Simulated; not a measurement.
# Mo4Se8Ga, PBE: a self-consistent calculation at fixed positions

Program: an electronic-structure code (development build), plane waves with its own PAW datasets. The cell is a known structure type with other elements put in, then strained and with its atoms displaced. It was generated, and needn't be a real material.

## Input

Lengths are in Å, energies in eV and positions fractional. Keys for the starting density, mixing and convergence are left out.

```yaml
crystal:
  lattice:
    - [0.103613, 5.013408, 5.196247]
    - [5.117995, 0.119289, 5.180572]
    - [5.144797, 5.024534, 0.092487]
  atoms:
    - { symbol: Mo, position: [0.423921, 0.392661, 0.404662] }
    - { symbol: Mo, position: [0.815623, 0.383179, 0.404299] }
    - { symbol: Mo, position: [0.39553, 0.381967, 0.818663] }
    - { symbol: Mo, position: [0.351893, 0.812297, 0.397952] }
    - { symbol: Se, position: [0.625955, 0.629202, 0.650271] }
    - { symbol: Se, position: [0.099606, 0.640565, 0.620303] }
    - { symbol: Se, position: [0.601934, 0.641732, 0.109086] }
    - { symbol: Se, position: [0.642946, 0.098062, 0.636954] }
    - { symbol: Se, position: [0.126435, 0.111781, 0.163121] }
    - { symbol: Se, position: [0.575724, 0.160818, 0.121916] }
    - { symbol: Se, position: [0.125343, 0.11291, 0.590693] }
    - { symbol: Se, position: [0.187655, 0.586467, 0.10703] }
    - { symbol: Ga, position: [0.009203, 0.000881, 0.980174] }
kpoints:
  mp_grid: { grid: [3, 3, 3], shift: [0.0, 0.5, 0.5] }
magnetization:
  spin_polarized: false
scf:
  occupations: { method: fermi_dirac }
  lower_state_search: "off"
hamiltonian:
  pseudopotentials: { kind: paw }
  xc: pbe
basis:
  ecutwfc: 420
```

## Result

- Free energy: -67363.6623 eV per cell, -5181.8202 eV per atom (its zero depends on the PAW datasets)
- Energy extrapolated to zero smearing: -67363.5650 eV per cell
- Valence electrons: 197
- k-points at the start of the run: 14
- Spin: not polarised

Electrons near each atom are the smooth valence density's integral over a sphere (radii in Å: Mo 1.40, Se 1.40, Ga 1.40). The spheres may overlap, only waves up to 11 Å⁻¹ are summed, and the values aren't ionic charges.

| Atom | Electrons |
|---|---|
| Mo 1 | 13.11 |
| Mo 2 | 12.83 |
| Mo 3 | 12.98 |
| Mo 4 | 13.20 |
| Se 5 | 15.08 |
| Se 6 | 15.55 |
| Se 7 | 15.47 |
| Se 8 | 15.55 |
| Se 9 | 15.35 |
| Se 10 | 15.18 |
| Se 11 | 15.30 |
| Se 12 | 15.17 |
| Ga 13 | 12.25 |

Long-wave Fourier components of the smooth valence density, as the integral over the cell of the density times exp(-iG·r), in electrons:

| h k l | d, Å | Re | Im |
|---|---|---|---|
| 1 1 1 | 5.963 | -18.0 | 8.20 |
| 0 0 1 | 5.821 | -12.7 | -8.29 |
| 1 0 0 | 5.802 | -16.5 | -17.2 |
| 0 1 0 | 5.776 | -9.71 | -11.2 |
| 1 1 0 | 5.141 | 28.4 | 0.21 |
| 0 1 1 | 5.078 | 4.80 | 0.62 |
| 1 0 1 | 4.957 | -4.25 | -0.41 |
| 1 2 1 | 3.639 | 14.6 | 4.74 |
| 2 1 1 | 3.607 | 12.9 | 4.78 |
| 1 1 2 | 3.594 | 16.6 | 8.39 |
| 1 0 -1 | 3.587 | 10.6 | -5.51 |
| 0 1 -1 | 3.531 | 11.1 | 0.12 |
| 1 -1 0 | 3.502 | 14.9 | -2.03 |
| 2 2 1 | 3.125 | 14.1 | 10.2 |

This state isn't known to be the ground state.
